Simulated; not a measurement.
# O6Se2Ag6N2, a composed functional: a self-consistent calculation at fixed positions

Program: an electronic-structure code (development build), plane waves with its own PAW datasets. The cell is a known structure type with other elements put in, at an estimated volume, with no exact symmetry. It was generated, and needn't be a real material.

## Input

Lengths are in Å, energies in eV and positions fractional. Keys for the starting density, mixing and convergence are left out.

```yaml
crystal:
  lattice:
    - [4.15268999, 2.4017982, 3.71671281]
    - [-4.15864354, 2.4007677, 3.72402223]
    - [-0.00386981, -4.80654648, 3.72293239]
  atoms:
    - { symbol: O, position: [0.182173, 0.150364, 0.837106] }
    - { symbol: O, position: [0.850582, 0.209037, 0.130849] }
    - { symbol: O, position: [0.141067, 0.843397, 0.193687] }
    - { symbol: O, position: [0.362642, 0.596122, 0.678097] }
    - { symbol: O, position: [0.634142, 0.688172, 0.347844] }
    - { symbol: O, position: [0.703744, 0.336171, 0.673688] }
    - { symbol: Se, position: [0.018637, 0.99867, 0.024167] }
    - { symbol: Se, position: [0.502079, 0.498393, 0.501835] }
    - { symbol: Ag, position: [0.978861, 0.836451, 0.545591] }
    - { symbol: Ag, position: [0.493656, 0.967877, 0.840466] }
    - { symbol: Ag, position: [0.81061, 0.547034, 0.96538] }
    - { symbol: Ag, position: [0.01703, 0.339112, 0.50412] }
    - { symbol: Ag, position: [0.340757, 0.498438, 0.037643] }
    - { symbol: Ag, position: [0.474595, 0.02275, 0.310528] }
    - { symbol: "N", position: [0.858437, 0.857593, 0.833514] }
    - { symbol: "N", position: [0.346577, 0.344264, 0.330425] }
kpoints:
  mp_grid: { grid: [3, 3, 3], shift: [0.5, 0.5, 0.5] }
magnetization:
  spin_polarized: false
scf:
  occupations: { method: fermi_dirac }
  lower_state_search: "off"
hamiltonian:
  pseudopotentials: { kind: paw }
  xc:
    exchange: { pbe: { weight: 1.0, kappa: 0.783, mu: 0.2784 } }
    correlation: pbesol
basis:
  ecutwfc: 420
```

## Result

- Free energy: -61065.5636 eV per cell, -3816.5977 eV per atom (its zero depends on the PAW datasets)
- Energy extrapolated to zero smearing: -61065.5583 eV per cell
- Valence electrons: 192
- k-points at the start of the run: 14
- Spin: not polarised

Electrons near each atom are the smooth valence density's integral over a sphere (radii in Å: O 0.95, Se 1.40, Ag 1.40, N 1.02). The spheres may overlap, only waves up to 11 Å⁻¹ are summed, and the values aren't ionic charges.

| Atom | Electrons |
|---|---|
| O 1 | 5.72 |
| O 2 | 5.70 |
| O 3 | 5.93 |
| O 4 | 6.14 |
| O 5 | 5.79 |
| O 6 | 5.63 |
| Se 7 | 17.71 |
| Se 8 | 18.22 |
| Ag 9 | 18.31 |
| Ag 10 | 18.03 |
| Ag 11 | 18.16 |
| Ag 12 | 18.08 |
| Ag 13 | 18.21 |
| Ag 14 | 18.12 |
| N 15 | 5.06 |
| N 16 | 5.04 |

Long-wave Fourier components of the smooth valence density, as its integral over the cell times exp(-iG·r), in electrons:

| h k l | d, Å | Re | Im |
|---|---|---|---|
| 0 0 1 | 6.057 | 3.00 | 2.37 |
| 0 1 0 | 6.054 | -1.56 | 3.81 |
| 1 0 0 | 6.046 | -2.49 | -2.65 |
| 0 1 1 | 4.416 | 3.37 | 2.24 |
| 1 1 0 | 4.412 | 2.91 | -4.87 |
| 1 0 1 | 4.409 | -7.82 | 5.94 |
| 1 0 -1 | 4.160 | 9.65 | -6.74 |
| 0 1 -1 | 4.160 | 14.5 | 6.81 |
| 1 -1 0 | 4.156 | 15.7 | -3.47 |
| 1 1 1 | 3.721 | 3.70 | -5.59 |
| 1 1 -1 | 3.429 | -2.74 | -2.34 |
| 1 -1 -1 | 3.429 | -1.93 | -4.46 |
| 1 -1 1 | 3.425 | 1.86 | -2.76 |
| 0 0 2 | 3.029 | 36.5 | 8.35 |

This state isn't known to be the ground state.
